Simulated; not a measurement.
# BLiGa, a composed functional with spin-orbit coupling: a self-consistent calculation at fixed positions

Program: an electronic-structure code (development build), plane waves with its own PAW datasets. The cell is a known structure type with other elements put in, then strained and with its atoms displaced. It was generated, and needn't be a real material.

## Input

Lengths are in Å, energies in eV and positions fractional. Keys for the starting density, mixing and convergence are left out.

```yaml
crystal:
  lattice:
    - [-0.006181, 2.871075, 2.871939]
    - [2.878578, -0.011114, 2.876871]
    - [2.872428, 2.869858, -0.004963]
  atoms:
    - { symbol: B, position: [0.466058, 0.504022, 0.468995] }
    - { symbol: Li, position: [0.013429, 0.026082, 0.974948] }
    - { symbol: Ga, position: [0.248273, 0.259894, 0.247927] }
kpoints:
  mp_grid: { grid: [3, 3, 3], shift: [0, 0, 0] }
magnetization:
  noncollinear: true
  spin_orbit: true
scf:
  occupations: { method: fermi_dirac }
hamiltonian:
  pseudopotentials: { kind: paw_fr }
  xc:
    exchange: pbe
    correlation: pbe
    exx: { coeff: 0.168, omega: 0.322 }
basis:
  ecutwfc: 420
```

## Result

The hybrid ran on the mesh above. Its free energy and density were then corrected to a 5×5×5 mesh, by adding the change that a PBE run showed between the two meshes.

- Free energy: -4141.7957 eV per cell, -1380.5986 eV per atom (its zero depends on the PAW datasets)
- Valence electrons: 19
- k-points at the start of the run: 14
- Spin: spinor wavefunctions, with every site's spin moment under 0.01 μB

Electrons near each atom are the smooth valence density's integral over a sphere (radii in Å: B 1.15, Li 1.40, Ga 1.40). The spheres may overlap, only waves up to 11 Å⁻¹ are summed, and the values aren't ionic charges.

| Atom | Electrons |
|---|---|
| B 1 | 2.28 |
| Li 2 | 2.81 |
| Ga 3 | 11.97 |

Long-wave Fourier components of the smooth valence density, as its integral over the cell times exp(-iG·r), in electrons:

| h k l | d, Å | Re | Im |
|---|---|---|---|
| 0 1 0 | 3.331 | -0.22 | -9.80 |
| 1 0 0 | 3.323 | 0.53 | -10.0 |
| 0 0 1 | 3.321 | 0.52 | -9.52 |
| 1 1 1 | 3.314 | 0.88 | 8.72 |
| 0 1 1 | 2.879 | -5.91 | 0.63 |
| 1 1 0 | 2.877 | -5.97 | 0.23 |
| 1 0 1 | 2.876 | -6.00 | 0.39 |
| 1 -1 0 | 2.039 | 8.94 | 0.73 |
| 0 1 -1 | 2.038 | 8.85 | -1.09 |
| 1 0 -1 | 2.035 | 8.92 | -0.36 |
| 1 2 1 | 2.035 | 8.69 | -0.95 |
| 2 1 1 | 2.030 | 8.75 | -0.25 |
| 1 1 2 | 2.030 | 8.75 | 0.12 |
| 0 2 1 | 1.738 | 1.94 | 5.84 |

This state isn't known to be the ground state.
